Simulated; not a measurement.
# O2SbLi, HSE06: a self-consistent calculation at fixed positions

Program: an electronic-structure code (development build), plane waves with its own PAW datasets. The cell is a known structure type with other elements put in, at an estimated volume, with no exact symmetry. It was generated, and needn't be a real material.

## Input

Lengths are in Å, energies in eV and positions fractional. Keys for the starting density, mixing and convergence are left out.

```yaml
crystal:
  lattice:
    - [3.22413621, -0.00512156, 0.09052977]
    - [-1.61650349, 2.77649778, -0.04009835]
    - [-1.46360244, 0.93708812, 5.3274316]
  atoms:
    - { symbol: O, position: [0.284947, 0.848403, 0.663119] }
    - { symbol: O, position: [0.796624, 0.308728, 0.239994] }
    - { symbol: Sb, position: [0.507184, 0.478566, 0.532512] }
    - { symbol: Li, position: [0.0543, 0.026854, 0.012731] }
kpoints:
  mp_grid: { grid: [4, 4, 2], shift: [0, 0, 0] }
magnetization:
  spin_polarized: false
scf:
  occupations: { method: gaussian, width: 0.0401 }
hamiltonian:
  pseudopotentials: { kind: paw }
  xc: hse06
basis:
  ecutwfc: 420
```

## Result

The hybrid ran on the mesh above. Its free energy and density were then corrected to a 6×7×4 mesh, by adding the change that a PBE run showed between the two meshes.

- Free energy: -7824.8374 eV per cell, -1956.2093 eV per atom (its zero depends on the PAW datasets)
- Valence electrons: 30
- k-points at the start of the run: 20
- Spin: not polarised

Electrons near each atom are the smooth valence density's integral over a sphere (radii in Å: O 0.95, Sb 1.40, Li 1.40). The spheres may overlap, only waves up to 11 Å⁻¹ are summed, and the values aren't ionic charges.

| Atom | Electrons |
|---|---|
| O 1 | 5.99 |
| O 2 | 5.62 |
| Sb 3 | 13.80 |
| Li 4 | 2.71 |

Long-wave Fourier components of the smooth valence density, as the integral over the cell of the density times exp(-iG·r), in electrons:

| h k l | d, Å | Re | Im |
|---|---|---|---|
| 0 0 1 | 5.365 | -12.1 | 1.32 |
| 1 0 0 | 2.764 | -6.29 | -0.21 |
| 0 1 0 | 2.732 | -5.41 | -1.75 |
| 1 -1 -1 | 2.727 | -5.78 | -0.43 |
| 0 0 2 | 2.682 | 2.99 | -7.81 |
| 1 -1 0 | 2.674 | 1.57 | -3.69 |
| 0 1 1 | 2.626 | 1.48 | 0.49 |
| 1 0 -1 | 2.589 | 2.61 | 4.99 |
| 1 0 1 | 2.344 | 15.5 | -2.16 |
| 0 1 -1 | 2.280 | 12.7 | -2.73 |
| 1 -1 -2 | 2.244 | 14.4 | -0.88 |
| 1 -1 1 | 2.158 | -2.21 | 3.32 |
| 0 1 2 | 2.105 | -2.34 | 1.42 |
| 1 0 -2 | 2.054 | -2.41 | -4.43 |

This state isn't known to be the ground state.
